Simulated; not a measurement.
# O3Nb3N3, a composed functional: a self-consistent calculation at fixed positions

Program: an electronic-structure code (development build), plane waves with its own PAW datasets. The cell is a known structure type with other elements put in, at an estimated volume. It was generated, and needn't be a real material.

## Input

Lengths are in Å, energies in eV and positions fractional. Keys for the starting density, mixing and convergence are left out.

```yaml
crystal:
  lattice:
    - [7.199487, 0.0, 0.0]
    - [-3.599743, 6.234942, 0.0]
    - [0.0, 0.0, 3.978923]
  atoms:
    - { symbol: O, position: [0.0, 0.0, 0.5] }
    - { symbol: Nb, position: [0.0, 0.0, 0.0] }
    - { symbol: O, position: [0.3333, 0.6667, 0.5] }
    - { symbol: O, position: [0.6666, 0.3333, 0.5] }
    - { symbol: Nb, position: [0.3333, 0.6667, 0.0] }
    - { symbol: Nb, position: [0.6666, 0.3333, 0.0] }
    - { symbol: "N", position: [0.5, 0.0, 0.0] }
    - { symbol: "N", position: [0.5, 0.5, 0.0] }
    - { symbol: "N", position: [0.0, 0.5, 0.0] }
kpoints:
  mp_grid: { grid: [3, 3, 5], shift: [0.0, 0.0, 0.0] }
magnetization:
  spin_polarized: false
scf:
  occupations: { method: methfessel_paxton, width: 0.0118 }
  lower_state_search: "off"
hamiltonian:
  pseudopotentials: { kind: paw }
  xc: { exchange: rpbe, correlation: pbe }
basis:
  ecutwfc: 420
```

## Result

- Free energy: -16539.7780 eV per cell, -1837.7531 eV per atom (its zero depends on the PAW datasets)
- Energy extrapolated to zero smearing: -16539.7780 eV per cell
- Valence electrons: 72
- k-points at the start of the run: 12
- Spin: not polarised

Electrons near each atom are the smooth valence density's integral over a sphere (radii in Å: O 0.95, Nb 1.40, N 1.02). The spheres may overlap, only waves up to 11 Å⁻¹ are summed, and the values aren't ionic charges.

| Atom | Electrons |
|---|---|
| O 1 | 5.68 |
| Nb 2 | 11.08 |
| O 3 | 5.66 |
| O 4 | 5.66 |
| Nb 5 | 11.62 |
| Nb 6 | 11.62 |
| N 7 | 4.66 |
| N 8 | 4.66 |
| N 9 | 4.66 |

Long-wave Fourier components of the smooth valence density, as its integral over the cell times exp(-iG·r), in electrons:

| h k l | d, Å | Re | Im |
|---|---|---|---|
| 0 1 0 | 6.235 | -4.82 | 0.00 |
| 1 0 0 | 6.235 | -4.83 | -0.01 |
| 1 -1 0 | 6.235 | -4.83 | -0.01 |
| 0 0 1 | 3.979 | 22.0 | 0.00 |
| 1 1 0 | 3.600 | 34.4 | 0.01 |
| 1 -2 0 | 3.600 | 34.4 | 0.01 |
| 2 -1 0 | 3.600 | 34.4 | 0.02 |
| 0 1 1 | 3.354 | -3.70 | 0.00 |
| 0 1 -1 | 3.354 | -3.70 | 0.00 |
| 1 0 1 | 3.354 | -3.70 | 0.00 |
| 1 0 -1 | 3.354 | -3.70 | 0.00 |
| 1 -1 1 | 3.354 | -3.70 | 0.00 |
| 1 -1 -1 | 3.354 | -3.70 | 0.00 |
| 0 2 0 | 3.118 | 10.7 | 0.00 |

This state isn't known to be the ground state.
